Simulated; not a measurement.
# F7Cs2As2, BLYP: a self-consistent calculation at fixed positions

Program: an electronic-structure code (development build), plane waves with its own PAW datasets. The cell is a crystal's, with a point defect. It was generated, and needn't be a real material.

## Input

Lengths are in Å, energies in eV and positions fractional. Keys for the starting density, mixing and convergence are left out.

```yaml
crystal:
  lattice:
    - [6.654993, -0.010343, -0.004737]
    - [-0.00764, 4.899279, -0.000968]
    - [-3.20396, 0.003406, 7.956105]
  atoms:
    - { symbol: F, position: [0.525326, 0.953486, 0.699028] }
    - { symbol: F, position: [0.412153, 0.454388, 0.282502] }
    - { symbol: Cs, position: [0.082821, 0.795868, 0.770718] }
    - { symbol: Cs, position: [0.862172, 0.28605, 0.209043] }
    - { symbol: F, position: [0.488945, 0.387666, 0.88406] }
    - { symbol: F, position: [0.496492, 0.85357, 0.132816] }
    - { symbol: As, position: [0.550154, 0.269137, 0.711474] }
    - { symbol: As, position: [0.474976, 0.814021, 0.336751] }
    - { symbol: F, position: [0.846275, 0.322748, 0.840221] }
    - { symbol: F, position: [0.228588, 0.256097, 0.569393] }
    - { symbol: F, position: [0.756367, 0.744202, 0.396574] }
kpoints:
  mp_grid: { grid: [3, 4, 3], shift: [0.5, 0.5, 0.5] }
magnetization:
  spin_polarized: false
scf:
  occupations: { method: fermi_dirac }
  lower_state_search: "off"
hamiltonian:
  pseudopotentials: { kind: paw }
  xc: blyp
basis:
  ecutwfc: 420
```

## Result

- Free energy: -26791.0375 eV per cell, -2435.5489 eV per atom (its zero depends on the PAW datasets)
- Energy extrapolated to zero smearing: -26790.9588 eV per cell
- Valence electrons: 97
- k-points at the start of the run: 18
- Spin: not polarised

Electrons near each atom are the smooth valence density's integral over a sphere (radii in Å: F 0.96, Cs 1.40, As 1.40). The spheres may overlap, only waves up to 11 Å⁻¹ are summed, and the values aren't ionic charges.

| Atom | Electrons |
|---|---|
| F 1 | 6.93 |
| F 2 | 6.70 |
| Cs 3 | 6.67 |
| Cs 4 | 6.68 |
| F 5 | 6.74 |
| F 6 | 6.73 |
| As 7 | 16.02 |
| As 8 | 14.86 |
| F 9 | 6.73 |
| F 10 | 6.69 |
| F 11 | 6.76 |

Long-wave Fourier components of the smooth valence density, as its integral over the cell times exp(-iG·r), in electrons:

| h k l | d, Å | Re | Im |
|---|---|---|---|
| 0 0 1 | 7.954 | -9.55 | 5.44 |
| 1 0 0 | 6.171 | -36.0 | 6.06 |
| 1 0 -1 | 6.107 | 6.03 | 0.67 |
| 0 1 0 | 4.899 | -0.79 | -5.93 |
| 1 0 1 | 4.177 | 4.16 | 7.53 |
| 0 1 -1 | 4.172 | -30.0 | -5.72 |
| 0 1 1 | 4.171 | 20.2 | -5.30 |
| 1 0 -2 | 4.117 | 24.2 | -4.50 |
| 0 0 2 | 3.977 | -31.1 | 9.13 |
| 1 -1 0 | 3.843 | -5.49 | 3.01 |
| 1 1 0 | 3.832 | -2.42 | -4.23 |
| 1 -1 -1 | 3.826 | -37.9 | 2.01 |
| 1 1 -1 | 3.816 | 37.2 | -7.61 |
| 2 0 -1 | 3.327 | -10.9 | 0.89 |

This state isn't known to be the ground state.
